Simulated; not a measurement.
# TeO2Tm2, PBE: a self-consistent calculation at fixed positions

Program: an electronic-structure code (development build), plane waves with its own PAW datasets. The cell is a known structure type with other elements put in, then strained and with its atoms displaced. It was generated, and needn't be a real material.

## Input

Lengths are in Å, energies in eV and positions fractional. Keys for the starting density, mixing and convergence are left out.

```yaml
crystal:
  lattice:
    - [0.007777, 3.840826, 0.004412]
    - [3.853729, 0.007777, -0.001728]
    - [1.933484, 1.917328, -6.066585]
  atoms:
    - { symbol: Te, position: [0.995465, 0.989482, 0.992748] }
    - { symbol: O, position: [0.283886, 0.709672, 0.528382] }
    - { symbol: O, position: [0.704983, 0.227274, 0.526321] }
    - { symbol: Tm, position: [0.338161, 0.369461, 0.294634] }
    - { symbol: Tm, position: [0.684691, 0.677191, 0.686485] }
kpoints:
  mp_grid: { grid: [5, 5, 3], shift: [0.0, 0.0, 0.5] }
magnetization:
  spin_polarized: true
scf:
  occupations: { method: fermi_dirac, width: 0.0394 }
hamiltonian:
  pseudopotentials: { kind: paw }
  xc: pbe
basis:
  ecutwfc: 420
```

## Result

- Free energy: -33944.8182 eV per cell, -6788.9636 eV per atom (its zero depends on the PAW datasets)
- Energy extrapolated to zero smearing: -33944.7798 eV per cell
- Valence electrons: 74
- k-points at the start of the run: 38
- Spin: collinear
- Total spin moment of the cell: about 3.8 μB

Electrons near each atom are the smooth valence density's integral over a sphere (radii in Å: Te 1.40, O 0.95, Tm 1.40). The spheres may overlap, only waves up to 11 Å⁻¹ are summed, and the values aren't ionic charges. The spin moments are the program's own, from other spheres that don't overlap.

| Atom | Electrons | Spin moment, μB |
|---|---|---|
| Te 1 | 14.22 | 0.09 |
| O 2 | 5.72 | 0.12 |
| O 3 | 5.71 | 0.12 |
| Tm 4 | 20.80 | 1.61 |
| Tm 5 | 21.14 | 1.77 |

Long-wave Fourier components of the smooth valence density, as its integral over the cell times exp(-iG·r), in electrons:

| h k l | d, Å | Re | Im |
|---|---|---|---|
| 0 0 1 | 6.068 | -11.0 | 1.79 |
| 0 1 1 | 3.674 | -8.84 | 3.05 |
| 0 1 0 | 3.672 | -9.05 | 3.51 |
| 1 0 0 | 3.664 | -7.49 | 1.39 |
| 1 0 1 | 3.659 | -10.1 | 0.79 |
| 0 0 2 | 3.034 | -6.34 | -5.17 |
| 0 1 2 | 2.792 | 37.1 | 0.64 |
| 0 1 -1 | 2.789 | 37.7 | -5.53 |
| 1 0 -1 | 2.788 | 40.3 | -3.61 |
| 1 0 2 | 2.782 | 34.1 | 2.99 |
| 1 1 1 | 2.726 | 29.1 | -3.94 |
| 1 -1 0 | 2.715 | 29.8 | 3.19 |
| 1 1 0 | 2.487 | 2.62 | 5.36 |
| 1 1 2 | 2.486 | 9.95 | 1.07 |

This state isn't known to be the ground state. An open f shell has many self-consistent states, and a run often ends in a higher one.
